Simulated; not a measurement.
# Se, PBE: a self-consistent calculation at fixed positions

Program: an electronic-structure code (development build), plane waves with its own PAW datasets. The system is an isolated atom, molecule or cluster in a periodic box.

## Input

Lengths are in Å, energies in eV and positions fractional. Keys for the starting density, mixing and convergence are left out.

```yaml
crystal:
  lattice:
    - [9.292306, 0.0, 0.0]
    - [0.0, 10.065092, 0.0]
    - [0.0, 0.0, 9.765232]
  atoms:
    - { symbol: Se, position: [0.769646, 0.654639, 0.060696] }
kpoints:
  mp_grid: { grid: [1, 1, 1], shift: [0.0, 0.0, 0.0] }
magnetization:
  spin_polarized: false
scf:
  occupations: { method: gaussian, width: 0.0156 }
  lower_state_search: "off"
hamiltonian:
  pseudopotentials: { kind: paw }
  xc: pbe
basis:
  ecutwfc: 420
```

## Result

- Free energy: -5465.6080 eV per cell, -5465.6080 eV per atom (its zero depends on the PAW datasets)
- Energy extrapolated to zero smearing: -5465.5960 eV per cell
- Valence electrons: 16
- k-points at the start of the run: 1
- Spin: not polarised

Electrons near each atom are the smooth valence density's integral over a sphere (radii in Å: Se 1.40). The spheres may overlap, only waves up to 11 Å⁻¹ are summed, and the values aren't ionic charges.

| Atom | Electrons |
|---|---|
| Se 1 | 14.45 |

Long-wave Fourier components of the smooth valence density, as its integral over the cell times exp(-iG·r), in electrons:

| h k l | d, Å | Re | Im |
|---|---|---|---|
| 0 1 0 | 10.065 | -8.64 | 12.6 |
| 0 0 1 | 9.765 | 14.2 | -5.69 |
| 1 0 0 | 9.292 | 1.87 | 15.1 |
| 0 1 1 | 7.009 | -3.17 | 14.3 |
| 0 1 -1 | 7.009 | -12.2 | 8.16 |
| 1 1 0 | 6.827 | -13.0 | -6.68 |
| 1 -1 0 | 6.827 | 10.9 | -9.65 |
| 1 0 1 | 6.732 | 7.04 | 12.7 |
| 1 0 -1 | 6.732 | -3.71 | 14.1 |
| 1 1 1 | 5.596 | -13.9 | -1.32 |
| 1 1 -1 | 5.596 | -9.16 | -10.6 |
| 1 -1 1 | 5.596 | 6.30 | -12.5 |
| 1 -1 -1 | 5.596 | 13.2 | -4.69 |
| 0 2 0 | 5.032 | -4.95 | -12.7 |

This state isn't known to be the ground state.
